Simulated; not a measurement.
# FeBr2, r2SCAN with spin-orbit coupling: a self-consistent calculation at fixed positions

Program: an electronic-structure code (development build), plane waves with its own PAW datasets. The cell is strained, with displaced atoms. It was generated, and needn't be a real material.

## Input

Lengths are in Å, energies in eV and positions fractional. Keys for the starting density, mixing and convergence are left out.

```yaml
crystal:
  lattice:
    - [3.819089, -0.014605, 0.012549]
    - [-1.922193, 3.337097, -0.023922]
    - [0.020693, -0.033602, 6.330486]
  atoms:
    - { symbol: Fe, position: [0.95831, 0.97496, 0.003527] }
    - { symbol: Br, position: [0.69033, 0.354055, 0.217353] }
    - { symbol: Br, position: [0.293864, 0.640503, 0.775022] }
kpoints:
  mp_grid: { grid: [5, 5, 3], shift: [0.5, 0.0, 0.5] }
magnetization:
  noncollinear: true
  spin_orbit: true
scf:
  occupations: { method: fermi_dirac }
hamiltonian:
  pseudopotentials: { kind: paw_fr }
  xc: r2scan
basis:
  ecutwfc: 500
```

## Result

- Free energy: -10063.9594 eV per cell, -3354.6531 eV per atom (its zero depends on the PAW datasets)
- Energy extrapolated to zero smearing: -10063.9586 eV per cell
- Valence electrons: 30
- k-points at the start of the run: 38
- Spin: spinor wavefunctions, with every site's spin moment under 0.01 μB

Electrons near each atom are the smooth valence density's integral over a sphere (radii in Å: Fe 1.40, Br 1.40). The spheres may overlap, only waves up to 11 Å⁻¹ are summed, and the values aren't ionic charges.

| Atom | Electrons |
|---|---|
| Fe 1 | 15.22 |
| Br 2 | 6.11 |
| Br 3 | 6.07 |

Long-wave Fourier components of the smooth valence density, as the integral over the cell of the density times exp(-iG·r), in electrons:

| h k l | d, Å | Re | Im |
|---|---|---|---|
| 0 0 1 | 6.330 | 16.6 | -0.27 |
| 0 1 0 | 3.330 | 7.65 | 1.82 |
| 1 -1 0 | 3.324 | 8.26 | 1.14 |
| 1 0 0 | 3.302 | 9.42 | 3.00 |
| 0 0 2 | 3.165 | 5.95 | -0.80 |
| 0 1 -1 | 2.960 | 14.7 | 2.00 |
| 1 -1 1 | 2.956 | 6.14 | 0.65 |
| 0 1 1 | 2.934 | 6.31 | 1.34 |
| 1 -1 -1 | 2.930 | 15.1 | 1.46 |
| 1 0 1 | 2.928 | 15.6 | 3.03 |
| 1 0 -1 | 2.927 | 5.40 | 3.05 |
| 0 1 -2 | 2.306 | 11.8 | 1.86 |
| 1 -1 2 | 2.305 | 10.1 | 0.62 |
| 1 0 2 | 2.285 | 11.0 | 2.24 |

A later search on this cell and these settings reached a state 533 meV per atom lower, so the state above isn't the ground state.
